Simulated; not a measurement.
# RbO, a composed functional: a self-consistent calculation at fixed positions

Program: an electronic-structure code (development build), plane waves with its own PAW datasets. The system is an isolated atom, molecule or cluster in a periodic box.

## Input

Lengths are in Å, energies in eV and positions fractional. Keys for the starting density, mixing and convergence are left out.

```yaml
crystal:
  lattice:
    - [10.512363, 0.0, 0.0]
    - [0.0, 12.989177, 0.0]
    - [0.0, 0.0, 11.021656]
  atoms:
    - { symbol: Rb, position: [0.502037, 0.039879, 0.822078] }
    - { symbol: O, position: [0.329805, 0.146499, 0.572738] }
kpoints:
  mp_grid: { grid: [1, 1, 1], shift: [0.0, 0.0, 0.0] }
magnetization:
  spin_polarized: false
scf:
  occupations: { method: fermi_dirac }
  lower_state_search: "off"
hamiltonian:
  pseudopotentials: { kind: paw }
  xc: { exchange: { pbe: 0.2, b88: 0.8 }, correlation: pbe }
basis:
  ecutwfc: 420
```

## Result

- Free energy: -3841.5323 eV per cell, -1920.7662 eV per atom (its zero depends on the PAW datasets)
- Energy extrapolated to zero smearing: -3841.4008 eV per cell
- Valence electrons: 15
- k-points at the start of the run: 1
- Spin: not polarised

Electrons near each atom are the smooth valence density's integral over a sphere (radii in Å: Rb 1.40, O 0.95). The spheres may overlap, only waves up to 11 Å⁻¹ are summed, and the values aren't ionic charges.

| Atom | Electrons |
|---|---|
| Rb 1 | 7.41 |
| O 2 | 5.25 |

Long-wave Fourier components of the smooth valence density, as its integral over the cell times exp(-iG·r), in electrons:

| h k l | d, Å | Re | Im |
|---|---|---|---|
| 0 1 0 | 12.989 | 11.7 | -7.22 |
| 0 0 1 | 11.022 | -2.48 | 9.90 |
| 1 0 0 | 10.512 | -10.9 | -5.62 |
| 0 1 1 | 8.404 | 3.63 | 12.0 |
| 0 1 -1 | 8.404 | -4.23 | -4.50 |
| 1 1 0 | 8.171 | -13.5 | 1.00 |
| 1 -1 0 | 8.171 | -4.68 | -7.58 |
| 1 0 1 | 7.607 | 1.90 | -2.97 |
| 1 0 -1 | 7.607 | -2.86 | 12.9 |
| 1 1 1 | 6.564 | 1.19 | -7.22 |
| 1 1 -1 | 6.564 | 3.69 | 10.5 |
| 1 -1 1 | 6.564 | -1.20 | -0.76 |
| 1 -1 -1 | 6.564 | -9.22 | 9.39 |
| 0 2 0 | 6.495 | 4.59 | -9.29 |

This state isn't known to be the ground state.
